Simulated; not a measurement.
# Cu2Ba2Te6Y2, r2SCAN: a self-consistent calculation at fixed positions

Program: an electronic-structure code (development build), plane waves with its own PAW datasets. The cell is a slab in vacuum. It was generated, and needn't be a real material.

## Input

Lengths are in Å, energies in eV and positions fractional. Keys for the starting density, mixing and convergence are left out.

```yaml
crystal:
  lattice:
    - [7.749328, 0.0, 0.0]
    - [1.602873, 12.084868, 0.0]
    - [0.0, 0.0, 15.274719]
  atoms:
    - { symbol: Cu, position: [0.756951, 0.589951, 0.266734] }
    - { symbol: Cu, position: [0.956527, 0.149644, 0.167069] }
    - { symbol: Ba, position: [0.447765, 0.708279, 0.111594] }
    - { symbol: Ba, position: [0.466152, 0.189877, 0.098259] }
    - { symbol: Te, position: [0.702773, 0.92272, 0.051254] }
    - { symbol: Te, position: [0.085609, 0.313461, 0.233639] }
    - { symbol: Te, position: [0.169494, 0.980375, 0.145223] }
    - { symbol: Te, position: [0.584946, 0.435988, 0.200507] }
    - { symbol: "Y", position: [0.900251, 0.864243, 0.237746] }
    - { symbol: "Y", position: [0.931657, 0.445348, 0.083467] }
    - { symbol: Te, position: [0.06779, 0.635361, 0.179856] }
    - { symbol: Te, position: [0.882622, 0.242905, 0.008363] }
kpoints:
  mp_grid: { grid: [3, 2, 1], shift: [0.5, 0.0, 0.0] }
magnetization:
  spin_polarized: false
scf:
  occupations: { method: gaussian, width: 0.0292 }
  lower_state_search: "off"
hamiltonian:
  pseudopotentials: { kind: paw }
  xc: r2scan
basis:
  ecutwfc: 500
```

## Result

- Free energy: -74886.0075 eV per cell, -6240.5006 eV per atom (its zero depends on the PAW datasets)
- Energy extrapolated to zero smearing: -74886.0075 eV per cell
- Valence electrons: 176
- k-points at the start of the run: 4
- Spin: not polarised

Electrons near each atom are the smooth valence density's integral over a sphere (radii in Å: Cu 1.40, Ba 1.40, Te 1.40, Y 1.40). The spheres may overlap, only waves up to 11 Å⁻¹ are summed, and the values aren't ionic charges.

| Atom | Electrons |
|---|---|
| Cu 1 | 18.13 |
| Cu 2 | 18.41 |
| Ba 3 | 7.29 |
| Ba 4 | 7.27 |
| Te 5 | 14.05 |
| Te 6 | 14.15 |
| Te 7 | 14.15 |
| Te 8 | 14.10 |
| Y 9 | 8.70 |
| Y 10 | 8.83 |
| Te 11 | 14.16 |
| Te 12 | 14.19 |

Long-wave Fourier components of the smooth valence density, as its integral over the cell times exp(-iG·r), in electrons:

| h k l | d, Å | Re | Im |
|---|---|---|---|
| 0 0 1 | 15.275 | 85.4 | -125 |
| 0 1 0 | 12.085 | -7.33 | -15.8 |
| 0 1 1 | 9.477 | 11.2 | -0.38 |
| 0 1 -1 | 9.477 | 17.3 | -32.5 |
| 1 0 0 | 7.682 | 46.1 | 33.1 |
| 0 0 2 | 7.637 | -40.6 | -84.6 |
| 1 1 0 | 6.907 | 5.27 | -31.8 |
| 1 0 1 | 6.863 | 34.3 | -19.7 |
| 1 0 -1 | 6.863 | 3.27 | 50.5 |
| 0 1 2 | 6.456 | 20.9 | -21.9 |
| 0 1 -2 | 6.456 | 37.9 | 1.97 |
| 1 1 1 | 6.294 | -13.8 | -13.4 |
| 1 1 -1 | 6.294 | 32.7 | -9.20 |
| 1 -1 0 | 6.128 | 9.48 | 7.07 |

This state isn't known to be the ground state.
